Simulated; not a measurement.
# CuO2Cr, r2SCAN: a self-consistent calculation at fixed positions

Program: an electronic-structure code (development build), plane waves with its own PAW datasets. The cell is strained, with displaced atoms. It was generated, and needn't be a real material.

## Input

Lengths are in Å, energies in eV and positions fractional. Keys for the starting density, mixing and convergence are left out.

```yaml
crystal:
  lattice:
    - [2.869187, -0.027342, -0.055581]
    - [-1.458272, 2.472081, 0.001117]
    - [-0.090763, -1.697981, 5.705859]
  atoms:
    - { symbol: Cu, position: [0.059106, 0.987649, 0.995064] }
    - { symbol: O, position: [0.097593, 0.235733, 0.345898] }
    - { symbol: O, position: [0.980716, 0.867278, 0.725295] }
    - { symbol: Cr, position: [0.44497, 0.033862, 0.47123] }
kpoints:
  mp_grid: { grid: [7, 8, 3], shift: [0.5, 0.0, 0.0] }
magnetization:
  spin_polarized: false
scf:
  occupations: { method: fermi_dirac }
  lower_state_search: "off"
hamiltonian:
  pseudopotentials: { kind: paw }
  xc: r2scan
basis:
  ecutwfc: 500
```

## Result

- Free energy: -11148.2428 eV per cell, -2787.0607 eV per atom (its zero depends on the PAW datasets)
- Energy extrapolated to zero smearing: -11148.1789 eV per cell
- Valence electrons: 45
- k-points at the start of the run: 85
- Spin: not polarised

Electrons near each atom are the smooth valence density's integral over a sphere (radii in Å: Cu 1.40, O 0.95, Cr 1.40). The spheres may overlap, only waves up to 11 Å⁻¹ are summed, and the values aren't ionic charges.

| Atom | Electrons |
|---|---|
| Cu 1 | 19.78 |
| O 2 | 6.00 |
| O 3 | 5.95 |
| Cr 4 | 15.06 |

Long-wave Fourier components of the smooth valence density, as the integral over the cell of the density times exp(-iG·r), in electrons:

| h k l | d, Å | Re | Im |
|---|---|---|---|
| 0 0 1 | 5.684 | 1.43 | -0.66 |
| 0 0 2 | 2.842 | 17.0 | 6.80 |
| 1 -1 0 | 2.480 | 10.3 | -9.60 |
| 0 1 -1 | 2.440 | 10.9 | 3.16 |
| 1 0 0 | 2.416 | 11.4 | -9.15 |
| 1 0 -1 | 2.388 | 19.5 | -3.75 |
| 1 -1 1 | 2.383 | 20.5 | -0.29 |
| 0 1 0 | 2.348 | 23.0 | -1.57 |
| 1 -1 -1 | 2.177 | 11.5 | -4.74 |
| 0 1 -2 | 2.150 | 11.9 | -4.52 |
| 1 0 1 | 2.089 | 13.2 | 1.60 |
| 1 0 -2 | 2.035 | -1.88 | -5.91 |
| 1 -1 2 | 1.994 | 0.88 | -7.39 |
| 0 1 1 | 1.974 | -0.37 | 4.53 |

This state isn't known to be the ground state. Spin polarisation was switched off, and a magnetic state may lie much lower.
